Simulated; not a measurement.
# V2Fe4O8, PBE +U: a self-consistent calculation at fixed positions

Program: an electronic-structure code (development build), plane waves with its own PAW datasets. The cell is a known structure type with other elements put in, at an estimated volume. It was generated, and needn't be a real material.

## Input

Lengths are in Å, energies in eV and positions fractional. Keys for the starting density, mixing and convergence are left out.

```yaml
crystal:
  lattice:
    - [0.0, 4.0554157, 4.0554157]
    - [4.0554157, 0.0, 4.0554157]
    - [4.0554157, 4.0554157, 0.0]
  atoms:
    - { symbol: V, position: [0.0, 0.0, 0.0], spin: 2.0 }
    - { symbol: V, position: [0.25, 0.25, 0.25], spin: 2.0 }
    - { symbol: Fe, position: [0.625, 0.625, 0.625], spin: 4.0 }
    - { symbol: Fe, position: [0.125, 0.625, 0.625], spin: 4.0 }
    - { symbol: Fe, position: [0.625, 0.625, 0.125], spin: 4.0 }
    - { symbol: Fe, position: [0.625, 0.125, 0.625], spin: 4.0 }
    - { symbol: O, position: [0.376, 0.376, 0.376] }
    - { symbol: O, position: [0.378, 0.874, 0.874] }
    - { symbol: O, position: [0.376, 0.376, 0.872] }
    - { symbol: O, position: [0.874, 0.378, 0.874] }
    - { symbol: O, position: [0.872, 0.376, 0.376] }
    - { symbol: O, position: [0.874, 0.874, 0.874] }
    - { symbol: O, position: [0.376, 0.872, 0.376] }
    - { symbol: O, position: [0.874, 0.874, 0.378] }
kpoints:
  mp_grid: { grid: [4, 4, 4], shift: [0.0, 0.0, 0.0] }
magnetization:
  spin_polarized: true
scf:
  occupations: { method: fermi_dirac }
hamiltonian:
  pseudopotentials: { kind: paw }
  xc: pbe
  hubbard:
    projectors: all-electron-ortho-atomic
    sites:
      - { species: Fe, l: d, u_eff: 2.32 }
      - { species: V, l: d, u_eff: 2.36 }
basis:
  ecutwfc: 420
```

## Result

- Free energy: -28278.2838 eV per cell, -2019.8774 eV per atom (its zero depends on the PAW datasets)
- Energy extrapolated to zero smearing: -28278.2730 eV per cell
- Valence electrons: 138
- k-points at the start of the run: 36 (the crystal's symmetry wasn't imposed)
- Spin: collinear
- Total spin moment of the cell: about 14.0 μB

Electrons near each atom are the smooth valence density's integral over a sphere (radii in Å: V 1.40, Fe 1.40, O 0.95). The spheres may overlap, only waves up to 11 Å⁻¹ are summed, and the values aren't ionic charges. The spin moments are the program's own, from other spheres that don't overlap.

| Atom | Electrons | Spin moment, μB |
|---|---|---|
| V 1 | 14.14 | -0.51 |
| V 2 | 14.14 | -0.51 |
| Fe 3 | 16.09 | 3.27 |
| Fe 4 | 16.09 | 3.28 |
| Fe 5 | 16.09 | 3.26 |
| Fe 6 | 16.08 | 3.29 |
| O 7 | 5.85 | 0.10 |
| O 8 | 5.85 | 0.10 |
| O 9 | 5.86 | 0.11 |
| O 10 | 5.85 | 0.10 |
| O 11 | 5.85 | 0.10 |
| O 12 | 5.85 | 0.10 |
| O 13 | 5.85 | 0.10 |
| O 14 | 5.86 | 0.11 |

Long-wave Fourier components of the smooth valence density, as its integral over the cell times exp(-iG·r), in electrons:

| h k l | d, Å | Re | Im |
|---|---|---|---|
| 0 0 1 | 4.683 | -9.11 | 9.11 |
| 0 1 0 | 4.683 | -9.11 | 9.11 |
| 1 0 0 | 4.683 | -9.11 | 9.11 |
| 1 1 1 | 4.683 | -9.12 | -9.12 |
| 0 1 1 | 4.055 | 0.00 | 0.02 |
| 1 1 0 | 4.055 | 0.00 | -0.04 |
| 0 1 -1 | 2.868 | 16.0 | 0.00 |
| 1 0 -1 | 2.868 | 16.0 | 0.00 |
| 1 1 2 | 2.868 | 16.1 | 0.00 |
| 1 2 1 | 2.868 | 16.1 | 0.00 |
| 1 -1 0 | 2.868 | 16.1 | 0.00 |
| 2 1 1 | 2.868 | 15.9 | 0.00 |
| 0 1 2 | 2.446 | 21.1 | 21.1 |
| 0 2 1 | 2.446 | 21.3 | 21.3 |

This state isn't known to be the ground state.
